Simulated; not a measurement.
# Cu2Ir4S8, r2SCAN: a self-consistent calculation at fixed positions

Program: an electronic-structure code (development build), plane waves with its own PAW datasets. The cell is a crystal's, with a point defect. It was generated, and needn't be a real material.

## Input

Lengths are in Å, energies in eV and positions fractional. Keys for the starting density, mixing and convergence are left out.

```yaml
crystal:
  lattice:
    - [-0.029539, 4.962192, 5.249163]
    - [4.747503, 0.008784, 5.21084]
    - [4.735951, 4.912317, 0.020336]
  atoms:
    - { symbol: Cu, position: [0.017488, 0.974408, 0.985279] }
    - { symbol: Cu, position: [0.202196, 0.269895, 0.259111] }
    - { symbol: Ir, position: [0.597731, 0.666581, 0.588773] }
    - { symbol: S, position: [0.134227, 0.680084, 0.573165] }
    - { symbol: Ir, position: [0.640337, 0.612635, 0.090629] }
    - { symbol: Ir, position: [0.651487, 0.146298, 0.591435] }
    - { symbol: S, position: [0.398384, 0.386578, 0.391838] }
    - { symbol: S, position: [0.401146, 0.914218, 0.838801] }
    - { symbol: Ir, position: [0.397897, 0.384265, 0.848508] }
    - { symbol: S, position: [0.915848, 0.373298, 0.87173] }
    - { symbol: S, position: [0.850704, 0.376427, 0.383318] }
    - { symbol: S, position: [0.902195, 0.871788, 0.859787] }
    - { symbol: S, position: [0.34647, 0.882963, 0.393478] }
    - { symbol: S, position: [0.856071, 0.847327, 0.437713] }
kpoints:
  mp_grid: { grid: [3, 3, 3], shift: [0.5, 0.5, 0.0] }
magnetization:
  spin_polarized: false
scf:
  occupations: { method: fermi_dirac, width: 0.0182 }
  lower_state_search: "off"
hamiltonian:
  pseudopotentials: { kind: paw }
  xc: r2scan
basis:
  ecutwfc: 500
```

## Result

- Free energy: -68300.1758 eV per cell, -4878.5840 eV per atom (its zero depends on the PAW datasets)
- Energy extrapolated to zero smearing: -68300.1696 eV per cell
- Valence electrons: 154
- k-points at the start of the run: 14
- Spin: not polarised

Electrons near each atom are the smooth valence density's integral over a sphere (radii in Å: Cu 1.40, Ir 1.40, S 1.32). The spheres may overlap, only waves up to 11 Å⁻¹ are summed, and the values aren't ionic charges.

| Atom | Electrons |
|---|---|
| Cu 1 | 18.97 |
| Cu 2 | 19.03 |
| Ir 3 | 16.23 |
| S 4 | 5.60 |
| Ir 5 | 15.97 |
| Ir 6 | 16.54 |
| S 7 | 5.50 |
| S 8 | 5.48 |
| Ir 9 | 16.05 |
| S 10 | 5.41 |
| S 11 | 5.82 |
| S 12 | 5.61 |
| S 13 | 5.63 |
| S 14 | 5.75 |

Long-wave Fourier components of the smooth valence density, as its integral over the cell times exp(-iG·r), in electrons:

| h k l | d, Å | Re | Im |
|---|---|---|---|
| 1 0 0 | 5.771 | -12.2 | 3.82 |
| 1 1 1 | 5.723 | -8.46 | 11.7 |
| 0 1 0 | 5.715 | -4.00 | -6.54 |
| 0 0 1 | 5.695 | 2.09 | 6.05 |
| 1 1 0 | 5.220 | 6.13 | -3.21 |
| 1 0 1 | 4.933 | 5.77 | -22.5 |
| 0 1 1 | 4.756 | -5.20 | 6.85 |
| 2 1 1 | 3.606 | 46.7 | 1.71 |
| 0 1 -1 | 3.564 | 13.7 | -2.73 |
| 1 0 -1 | 3.522 | 30.5 | 3.74 |
| 1 2 1 | 3.509 | 29.9 | 10.6 |
| 1 -1 0 | 3.438 | 44.0 | 1.95 |
| 1 1 2 | 3.409 | 16.2 | -1.41 |
| 2 1 0 | 3.118 | 17.2 | 15.8 |

This state isn't known to be the ground state.
